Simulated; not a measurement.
# K2Er2S4, PBE +U: a self-consistent calculation at fixed positions

Program: an electronic-structure code (development build), plane waves with its own PAW datasets. The cell matches entry 2020014 of the Crystallography Open Database, at 1.014 times its volume per atom.

## Input

Lengths are in Å, energies in eV and positions fractional. Keys for the starting density, mixing and convergence are left out.

```yaml
crystal:
  lattice:
    - [0.0, 2.31628158, 14.64462107]
    - [4.01193182, 0.0, 0.0]
    - [0.0, -2.31629163, 7.32231053]
  atoms:
    - { symbol: K, position: [0.0, 0.0, 0.0] }
    - { symbol: K, position: [0.5, 0.5, 0.0] }
    - { symbol: Er, position: [0.0, 0.5, 0.5], spin: 3.0 }
    - { symbol: Er, position: [0.5, 0.0, 0.5], spin: 3.0 }
    - { symbol: S, position: [0.23407, 0.0, 0.23407] }
    - { symbol: S, position: [0.73407, 0.5, 0.23407] }
    - { symbol: S, position: [0.26593, 0.5, 0.76593] }
    - { symbol: S, position: [0.76593, 0.0, 0.76593] }
kpoints:
  mp_grid: { grid: [3, 5, 5], shift: [0.0, 0.5, 0.0] }
magnetization:
  spin_polarized: true
scf:
  occupations: { method: fermi_dirac }
hamiltonian:
  pseudopotentials: { kind: paw }
  xc: pbe
  hubbard:
    projectors: all-electron-ortho-atomic
    sites: [{ species: Er, l: f, u_eff: 2.99 }]
basis:
  ecutwfc: 420
```

## Result

- Free energy: -30872.0291 eV per cell, -3859.0036 eV per atom (its zero depends on the PAW datasets)
- Energy extrapolated to zero smearing: -30872.0255 eV per cell
- Valence electrons: 86
- k-points at the start of the run: 38 (the crystal's symmetry wasn't imposed)
- Spin: collinear
- Total spin moment of the cell: about 6.0 μB

Electrons near each atom are the smooth valence density's integral over a sphere (radii in Å: K 1.40, Er 1.40, S 1.32). The spheres may overlap, only waves up to 11 Å⁻¹ are summed, and the values aren't ionic charges. The spin moments are the program's own, from other spheres that don't overlap.

| Atom | Electrons | Spin moment, μB |
|---|---|---|
| K 1 | 7.86 | 0.00 |
| K 2 | 7.86 | 0.00 |
| Er 3 | 19.78 | 2.93 |
| Er 4 | 19.78 | 2.93 |
| S 5 | 5.40 | 0.01 |
| S 6 | 5.40 | 0.01 |
| S 7 | 5.40 | 0.01 |
| S 8 | 5.40 | 0.01 |

Long-wave Fourier components of the smooth valence density, as its integral over the cell times exp(-iG·r), in electrons:

| h k l | d, Å | Re | Im |
|---|---|---|---|
| 2 0 1 | 7.322 | -30.6 | 0.00 |
| 4 0 2 | 3.661 | 32.0 | 0.00 |
| 1 1 0 | 3.432 | -18.4 | 0.00 |
| 1 -1 0 | 3.432 | -18.4 | 0.00 |
| 0 0 1 | 3.432 | -18.4 | 0.00 |
| 1 1 1 | 3.313 | 29.1 | 0.00 |
| 1 -1 1 | 3.313 | 29.1 | 0.00 |
| 2 0 0 | 3.313 | 29.1 | 0.00 |
| 3 1 1 | 2.936 | 47.8 | 0.00 |
| 3 -1 1 | 2.936 | 47.8 | 0.00 |
| 2 0 2 | 2.936 | 47.8 | 0.00 |
| 3 1 2 | 2.725 | -13.4 | 0.00 |
| 3 -1 2 | 2.725 | -13.4 | 0.00 |
| 4 0 1 | 2.725 | -13.4 | 0.00 |

This state isn't known to be the ground state. An open f shell has many self-consistent states, and a run often ends in a higher one.
